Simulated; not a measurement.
# C2Cd, r2SCAN with spin-orbit coupling: a self-consistent calculation at fixed positions

Program: an electronic-structure code (development build), plane waves with its own PAW datasets. The cell is a known structure type with other elements put in, then strained and with its atoms displaced. It was generated, and needn't be a real material.

## Input

Lengths are in Å, energies in eV and positions fractional. Keys for the starting density, mixing and convergence are left out.

```yaml
crystal:
  lattice:
    - [0.004829, 2.508795, 2.534364]
    - [2.586348, 0.01534, 2.523853]
    - [2.570174, 2.482109, 0.031514]
  atoms:
    - { symbol: C, position: [0.221155, 0.354798, 0.25838] }
    - { symbol: C, position: [0.699823, 0.725768, 0.801312] }
    - { symbol: Cd, position: [0.973411, 0.015664, 0.074951] }
kpoints:
  mp_grid: { grid: [6, 6, 6], shift: [0.5, 0.0, 0.5] }
magnetization:
  noncollinear: true
  spin_orbit: true
scf:
  occupations: { method: cold, width: 0.1488 }
hamiltonian:
  pseudopotentials: { kind: paw_fr }
  xc: r2scan
basis:
  ecutwfc: 500
```

## Result

- Free energy: -8753.4962 eV per cell, -2917.8321 eV per atom (its zero depends on the PAW datasets)
- Energy extrapolated to zero smearing: -8753.4954 eV per cell
- Valence electrons: 28
- k-points at the start of the run: 108
- Spin: spinor wavefunctions, with every site's spin moment under 0.01 μB

Electrons near each atom are the smooth valence density's integral over a sphere (radii in Å: C 1.06, Cd 1.40). The spheres may overlap, only waves up to 11 Å⁻¹ are summed, and the values aren't ionic charges.

| Atom | Electrons |
|---|---|
| C 1 | 3.61 |
| C 2 | 3.59 |
| Cd 3 | 19.70 |

Long-wave Fourier components of the smooth valence density, as its integral over the cell times exp(-iG·r), in electrons:

| h k l | d, Å | Re | Im |
|---|---|---|---|
| 1 1 1 | 2.936 | 13.5 | -5.44 |
| 1 0 0 | 2.928 | 12.7 | 2.13 |
| 0 1 0 | 2.911 | 11.5 | -0.87 |
| 0 0 1 | 2.886 | 12.2 | -6.02 |
| 0 1 1 | 2.576 | 6.79 | -4.90 |
| 1 1 0 | 2.513 | 8.40 | 0.82 |
| 1 0 1 | 2.487 | 7.52 | -3.69 |
| 1 2 1 | 1.806 | 8.20 | -4.40 |
| 1 -1 0 | 1.793 | 9.03 | 2.82 |
| 1 0 -1 | 1.791 | 7.89 | 5.45 |
| 1 1 2 | 1.785 | 6.60 | -6.69 |
| 2 1 1 | 1.783 | 9.23 | -1.77 |
| 0 1 -1 | 1.753 | 8.47 | 2.73 |
| 1 2 2 | 1.549 | 3.10 | -4.80 |

This state isn't known to be the ground state.
